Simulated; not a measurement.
# Li3Pt3Mg3, a composed functional: a self-consistent calculation at fixed positions

Program: an electronic-structure code (development build), plane waves with its own PAW datasets. The cell is a known structure type with other elements put in, at an estimated volume. It was generated, and needn't be a real material.

## Input

Lengths are in Å, energies in eV and positions fractional. Keys for the starting density, mixing and convergence are left out.

```yaml
crystal:
  lattice:
    - [3.30642, 5.726885, 0.0]
    - [-3.30642, 5.726885, 0.0]
    - [0.0, 0.0, 3.642885]
  atoms:
    - { symbol: Li, position: [0.4124, 0.5876, 0.0] }
    - { symbol: Li, position: [0.5876, 0.0, 0.0] }
    - { symbol: Li, position: [0.0, 0.4124, 0.0] }
    - { symbol: Pt, position: [0.0, 0.0, 0.0] }
    - { symbol: Mg, position: [0.7571, 0.2429, 0.5] }
    - { symbol: Mg, position: [0.2429, 0.0, 0.5] }
    - { symbol: Mg, position: [0.0, 0.7571, 0.5] }
    - { symbol: Pt, position: [0.3333, 0.3334, 0.5] }
    - { symbol: Pt, position: [0.6667, 0.6666, 0.5] }
kpoints:
  mp_grid: { grid: [3, 3, 5], shift: [0.0, 0.0, 0.0] }
magnetization:
  spin_polarized: false
scf:
  occupations: { method: gaussian, width: 0.0587 }
  lower_state_search: "off"
hamiltonian:
  pseudopotentials: { kind: paw }
  xc: { exchange: pbe, correlation: vwn5 }
basis:
  ecutwfc: 420
```

## Result

- Free energy: -44280.9351 eV per cell, -4920.1039 eV per atom (its zero depends on the PAW datasets)
- Energy extrapolated to zero smearing: -44280.9300 eV per cell
- Valence electrons: 93
- k-points at the start of the run: 12
- Spin: not polarised

Electrons near each atom are the smooth valence density's integral over a sphere (radii in Å: Li 1.40, Pt 1.40, Mg 1.40). The spheres may overlap, only waves up to 11 Å⁻¹ are summed, and the values aren't ionic charges.

| Atom | Electrons |
|---|---|
| Li 1 | 2.90 |
| Li 2 | 2.90 |
| Li 3 | 2.90 |
| Pt 4 | 17.42 |
| Mg 5 | 9.55 |
| Mg 6 | 9.55 |
| Mg 7 | 9.55 |
| Pt 8 | 17.09 |
| Pt 9 | 17.09 |

Long-wave Fourier components of the smooth valence density, as its integral over the cell times exp(-iG·r), in electrons:

| h k l | d, Å | Re | Im |
|---|---|---|---|
| 0 1 0 | 5.727 | 7.84 | 0.00 |
| 1 0 0 | 5.727 | 7.85 | 0.00 |
| 1 1 0 | 5.727 | 7.85 | 0.00 |
| 0 0 1 | 3.643 | -29.7 | 0.00 |
| 1 2 0 | 3.306 | 26.6 | -10.3 |
| 1 -1 0 | 3.306 | 26.6 | -10.3 |
| 2 1 0 | 3.306 | 26.6 | 10.3 |
| 0 1 1 | 3.074 | 13.2 | 0.00 |
| 0 1 -1 | 3.074 | 13.2 | 0.00 |
| 1 0 1 | 3.074 | 13.2 | 0.00 |
| 1 0 -1 | 3.074 | 13.2 | 0.00 |
| 1 1 1 | 3.074 | 13.2 | 0.00 |
| 1 1 -1 | 3.074 | 13.2 | 0.00 |
| 0 2 0 | 2.863 | -3.40 | 0.00 |

This state isn't known to be the ground state.
